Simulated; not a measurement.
# Si4Yb4Ni4, a composed functional: a self-consistent calculation at fixed positions

Program: an electronic-structure code (development build), plane waves with its own PAW datasets. The cell is a known structure type with other elements put in, at an estimated volume. It was generated, and needn't be a real material.

## Input

Lengths are in Å, energies in eV and positions fractional. Keys for the starting density, mixing and convergence are left out.

```yaml
crystal:
  lattice:
    - [6.596404, 0.0, 0.0]
    - [0.0, 4.094675, 0.0]
    - [0.0, 0.0, 7.343839]
  atoms:
    - { symbol: Si, position: [0.2055, 0.25, 0.1152] }
    - { symbol: Si, position: [0.2945, 0.75, 0.6152] }
    - { symbol: Si, position: [0.7055, 0.25, 0.3848] }
    - { symbol: Si, position: [0.7945, 0.75, 0.8848] }
    - { symbol: Yb, position: [0.99205, 0.25, 0.68639] }
    - { symbol: Yb, position: [0.50795, 0.75, 0.18639] }
    - { symbol: Yb, position: [0.49205, 0.25, 0.81361] }
    - { symbol: Yb, position: [0.00795, 0.75, 0.31361] }
    - { symbol: Ni, position: [0.34184, 0.25, 0.43741] }
    - { symbol: Ni, position: [0.15816, 0.75, 0.93741] }
    - { symbol: Ni, position: [0.84184, 0.25, 0.06259] }
    - { symbol: Ni, position: [0.65816, 0.75, 0.56259] }
kpoints:
  mp_grid: { grid: [3, 5, 3], shift: [0.0, 0.5, 0.0] }
magnetization:
  spin_polarized: false
scf:
  occupations: { method: fermi_dirac }
  lower_state_search: "off"
hamiltonian:
  pseudopotentials: { kind: paw }
  xc: { exchange: { b88: 0.2, slater: 0.8 }, correlation: pbesol }
basis:
  ecutwfc: 420
```

## Result

- Free energy: -79758.6553 eV per cell, -6646.5546 eV per atom (its zero depends on the PAW datasets)
- Energy extrapolated to zero smearing: -79758.3494 eV per cell
- Valence electrons: 184
- k-points at the start of the run: 12
- Spin: not polarised

Electrons near each atom are the smooth valence density's integral over a sphere (radii in Å: Si 1.40, Yb 1.40, Ni 1.38). The spheres may overlap, only waves up to 11 Å⁻¹ are summed, and the values aren't ionic charges.

| Atom | Electrons |
|---|---|
| Si 1 | 3.51 |
| Si 2 | 3.51 |
| Si 3 | 3.51 |
| Si 4 | 3.51 |
| Yb 5 | 22.19 |
| Yb 6 | 22.19 |
| Yb 7 | 22.19 |
| Yb 8 | 22.19 |
| Ni 9 | 17.79 |
| Ni 10 | 17.79 |
| Ni 11 | 17.79 |
| Ni 12 | 17.79 |

Long-wave Fourier components of the smooth valence density, as its integral over the cell times exp(-iG·r), in electrons:

| h k l | d, Å | Re | Im |
|---|---|---|---|
| 1 0 1 | 4.907 | 2.85 | 0.00 |
| 1 0 -1 | 4.907 | 2.85 | 0.00 |
| 0 0 2 | 3.672 | -8.26 | 0.00 |
| 0 1 1 | 3.576 | 39.6 | 0.00 |
| 0 1 -1 | 3.576 | -39.6 | 0.00 |
| 2 0 0 | 3.298 | 41.2 | 0.00 |
| 1 0 2 | 3.208 | 30.8 | 0.00 |
| 1 0 -2 | 3.208 | -30.8 | 0.00 |
| 1 1 1 | 3.144 | 38.3 | 0.00 |
| 1 1 -1 | 3.144 | 38.3 | 0.00 |
| 1 -1 1 | 3.144 | -38.3 | 0.00 |
| 1 -1 -1 | 3.144 | -38.3 | 0.00 |
| 2 0 1 | 3.009 | 11.5 | 0.00 |
| 2 0 -1 | 3.009 | -11.5 | 0.00 |

This state isn't known to be the ground state.
